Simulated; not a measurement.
# Os2Br12K2, PBE: a self-consistent calculation at fixed positions

Program: an electronic-structure code (development build), plane waves with its own PAW datasets. The cell is a known structure type with other elements put in, at an estimated volume. It was generated, and needn't be a real material.

## Input

Lengths are in Å, energies in eV and positions fractional. Keys for the starting density, mixing and convergence are left out.

```yaml
crystal:
  lattice:
    - [5.66141292, 6.41935079, 0.0]
    - [7.27876761, -6.41935079, 0.0]
    - [-0.80867734, -0.91693511, 6.35353469]
  symmetry: { detect: false, time_reversal: true }
  atoms:
    - { symbol: Os, position: [0.0, 0.0, 0.0], spin: 2.0 }
    - { symbol: Os, position: [0.5, 0.5, 0.0], spin: 2.0 }
    - { symbol: Br, position: [0.253, 0.464, 0.103] }
    - { symbol: Br, position: [0.753, 0.964, 0.103] }
    - { symbol: Br, position: [0.41, 0.693, 0.789] }
    - { symbol: Br, position: [0.91, 0.193, 0.789] }
    - { symbol: Br, position: [0.446, 0.343, 0.717] }
    - { symbol: Br, position: [0.946, 0.843, 0.717] }
    - { symbol: Br, position: [0.247, 0.036, 0.897] }
    - { symbol: Br, position: [0.747, 0.536, 0.897] }
    - { symbol: Br, position: [0.09, 0.807, 0.211] }
    - { symbol: Br, position: [0.59, 0.307, 0.211] }
    - { symbol: Br, position: [0.054, 0.157, 0.283] }
    - { symbol: Br, position: [0.554, 0.657, 0.283] }
    - { symbol: K, position: [0.0, 0.5, 0.5] }
    - { symbol: K, position: [0.5, 0.0, 0.5] }
kpoints:
  mp_grid: { grid: [2, 2, 3], shift: [0.5, 0.5, 0.0] }
magnetization:
  spin_polarized: true
  magnetic_field: -40.57
scf:
  occupations: { method: gaussian, width: 0.2476 }
  lower_state_search: standard
hamiltonian:
  pseudopotentials: { kind: paw }
  xc: pbe
basis:
  ecutwfc: 420
```

## Result

- Free energy: -59249.3271 eV per cell, -3703.0829 eV per atom (its zero depends on the PAW datasets)
- Energy extrapolated to zero smearing: -59249.2622 eV per cell
- Valence electrons: 134
- k-points at the start of the run: 6
- Spin: collinear
- Total spin moment of the cell: about 0.0 μB

Electrons near each atom are the smooth valence density's integral over a sphere (radii in Å: Os 1.40, Br 1.40, K 1.40). The spheres may overlap, only waves up to 11 Å⁻¹ are summed, and the values aren't ionic charges. The spin moments are the program's own, from other spheres that don't overlap.

| Atom | Electrons | Spin moment, μB |
|---|---|---|
| Os 1 | 15.16 | 1.27 |
| Os 2 | 15.16 | -1.28 |
| Br 3 | 6.18 | -0.07 |
| Br 4 | 6.18 | 0.07 |
| Br 5 | 6.18 | -0.07 |
| Br 6 | 6.18 | 0.07 |
| Br 7 | 6.18 | -0.08 |
| Br 8 | 6.18 | 0.08 |
| Br 9 | 6.18 | 0.07 |
| Br 10 | 6.18 | -0.07 |
| Br 11 | 6.18 | 0.07 |
| Br 12 | 6.18 | -0.07 |
| Br 13 | 6.18 | 0.08 |
| Br 14 | 6.18 | -0.08 |
| K 15 | 7.76 | 0.00 |
| K 16 | 7.76 | 0.00 |

Long-wave Fourier components of the smooth valence density, as its integral over the cell times exp(-iG·r), in electrons:

| h k l | d, Å | Re | Im |
|---|---|---|---|
| 0 0 1 | 6.354 | 31.9 | 0.00 |
| 1 1 0 | 6.354 | 31.9 | 0.00 |
| 1 -1 0 | 6.354 | 31.9 | 0.00 |
| 1 1 -1 | 4.853 | 33.4 | 0.00 |
| 0 2 0 | 4.853 | 33.4 | 0.00 |
| 1 -1 -1 | 4.853 | 33.4 | 0.00 |
| 1 -1 1 | 4.202 | 39.1 | 0.00 |
| 1 1 1 | 4.202 | 39.1 | 0.00 |
| 2 0 0 | 4.202 | 39.2 | 0.00 |
| 0 2 -1 | 3.856 | 19.7 | 0.00 |
| 0 2 1 | 3.856 | 19.7 | 0.00 |
| 2 0 -1 | 3.856 | 19.7 | 0.00 |
| 2 0 1 | 3.235 | -21.5 | 0.00 |
| 0 0 2 | 3.177 | 10.3 | 0.00 |

This state isn't known to be the ground state.
